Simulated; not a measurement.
# VO, revPBE0: a self-consistent calculation at fixed positions

Program: an electronic-structure code (development build), plane waves with its own PAW datasets. The cell is a known structure type with other elements put in, at an estimated volume. It was generated, and needn't be a real material.

## Input

Lengths are in Å, energies in eV and positions fractional. Keys for the starting density, mixing and convergence are left out.

```yaml
crystal:
  lattice:
    - [0.0, 2.030824, 2.030824]
    - [2.030824, 0.0, 2.030824]
    - [2.030824, 2.030824, 0.0]
  atoms:
    - { symbol: V, position: [0.0, 0.0, 0.0], spin: 2.0 }
    - { symbol: O, position: [0.5, 0.5, 0.5] }
kpoints:
  mp_grid: { grid: [8, 8, 8], shift: [0, 0, 0] }
magnetization:
  spin_polarized: true
scf:
  occupations: { method: fermi_dirac }
hamiltonian:
  pseudopotentials: { kind: paw }
  xc: revpbe0
basis:
  ecutwfc: 420
```

## Result

- Free energy: -3483.0599 eV per cell, -1741.5300 eV per atom (its zero depends on the PAW datasets)
- Energy extrapolated to zero smearing: -3483.0581 eV per cell
- Valence electrons: 19
- k-points at the start of the run: 29
- Spin: collinear
- Total spin moment of the cell: about 3.0 μB

Electrons near each atom are the smooth valence density's integral over a sphere (radii in Å: V 1.40, O 0.95). The spheres may overlap, only waves up to 11 Å⁻¹ are summed, and the values aren't ionic charges. The spin moments are the program's own, from other spheres that don't overlap.

| Atom | Electrons | Spin moment, μB |
|---|---|---|
| V 1 | 13.17 | 2.17 |
| O 2 | 5.97 | 0.13 |

Long-wave Fourier components of the smooth valence density, as its integral over the cell times exp(-iG·r), in electrons:

| h k l | d, Å | Re | Im |
|---|---|---|---|
| 0 0 1 | 2.345 | 3.24 | 0.00 |
| 0 1 0 | 2.345 | 3.24 | 0.00 |
| 1 0 0 | 2.345 | 3.24 | 0.00 |
| 1 1 1 | 2.345 | 3.24 | 0.00 |
| 0 1 1 | 2.031 | 9.11 | 0.00 |
| 1 0 1 | 2.031 | 9.11 | 0.00 |
| 1 1 0 | 2.031 | 9.11 | 0.00 |
| 0 1 -1 | 1.436 | 5.17 | 0.00 |
| 1 0 -1 | 1.436 | 5.17 | 0.00 |
| 1 1 2 | 1.436 | 5.17 | 0.00 |
| 1 2 1 | 1.436 | 5.17 | 0.00 |
| 1 -1 0 | 1.436 | 5.17 | 0.00 |
| 2 1 1 | 1.436 | 5.17 | 0.00 |
| 0 1 2 | 1.225 | 1.32 | 0.00 |

This state isn't known to be the ground state. A hybrid can settle in a wrong state on a partly filled d or f shell, so these values are doubtful.
